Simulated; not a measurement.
# Cl6Y2, a composed functional: a self-consistent calculation at fixed positions

Program: an electronic-structure code (development build), plane waves with its own PAW datasets. The cell is disordered. It was generated, and needn't be a real material.

## Input

Lengths are in Å, energies in eV and positions fractional. Keys for the starting density, mixing and convergence are left out.

```yaml
crystal:
  lattice:
    - [7.286214, -0.646302, -0.063285]
    - [0.387255, 5.102561, -0.522447]
    - [0.789895, 0.233244, 6.848608]
  atoms:
    - { symbol: Cl, position: [0.369018, 0.397553, 0.66374] }
    - { symbol: Cl, position: [0.300434, 0.709967, 0.01159] }
    - { symbol: "Y", position: [0.912529, 0.555529, 0.701365] }
    - { symbol: "Y", position: [0.636446, 0.399943, 0.224805] }
    - { symbol: Cl, position: [0.573807, 0.012626, 0.812858] }
    - { symbol: Cl, position: [0.947503, 0.898753, 0.141122] }
    - { symbol: Cl, position: [0.166182, 0.320191, 0.261056] }
    - { symbol: Cl, position: [0.374702, 0.912482, 0.446807] }
kpoints:
  mp_grid: { grid: [3, 4, 3], shift: [0.5, 0.5, 0.5] }
magnetization:
  spin_polarized: false
scf:
  occupations: { method: fermi_dirac }
  lower_state_search: "off"
hamiltonian:
  pseudopotentials: { kind: paw }
  xc: { exchange: { rpbe: 0.23, b88: 0.77 }, correlation: lyp }
basis:
  ecutwfc: 420
```

## Result

- Free energy: -14230.1813 eV per cell, -1778.7727 eV per atom (its zero depends on the PAW datasets)
- Energy extrapolated to zero smearing: -14230.0155 eV per cell
- Valence electrons: 64
- k-points at the start of the run: 18
- Spin: not polarised

Electrons near each atom are the smooth valence density's integral over a sphere (radii in Å: Cl 1.28, Y 1.40). The spheres may overlap, only waves up to 11 Å⁻¹ are summed, and the values aren't ionic charges.

| Atom | Electrons |
|---|---|
| Cl 1 | 6.08 |
| Cl 2 | 6.05 |
| Y 3 | 8.50 |
| Y 4 | 8.46 |
| Cl 5 | 6.06 |
| Cl 6 | 6.09 |
| Cl 7 | 6.08 |
| Cl 8 | 6.08 |

Long-wave Fourier components of the smooth valence density, as its integral over the cell times exp(-iG·r), in electrons:

| h k l | d, Å | Re | Im |
|---|---|---|---|
| 1 0 0 | 7.277 | -5.51 | -4.18 |
| 0 0 1 | 6.850 | 1.73 | -2.87 |
| 1 0 1 | 5.263 | 0.44 | 0.61 |
| 0 1 0 | 5.135 | -7.02 | 0.93 |
| 1 0 -1 | 4.752 | 4.35 | 4.83 |
| 0 1 -1 | 4.228 | 6.87 | 6.42 |
| 1 -1 0 | 4.207 | -4.90 | -5.23 |
| 1 1 0 | 4.184 | -2.27 | 3.12 |
| 0 1 1 | 3.999 | -1.59 | 2.67 |
| 1 -1 1 | 3.768 | -0.88 | -5.49 |
| 2 0 0 | 3.638 | 1.70 | 6.18 |
| 1 1 1 | 3.589 | 3.13 | -7.16 |
| 1 1 -1 | 3.552 | 13.1 | 16.9 |
| 1 -1 -1 | 3.426 | 1.53 | 10.6 |

This state isn't known to be the ground state.
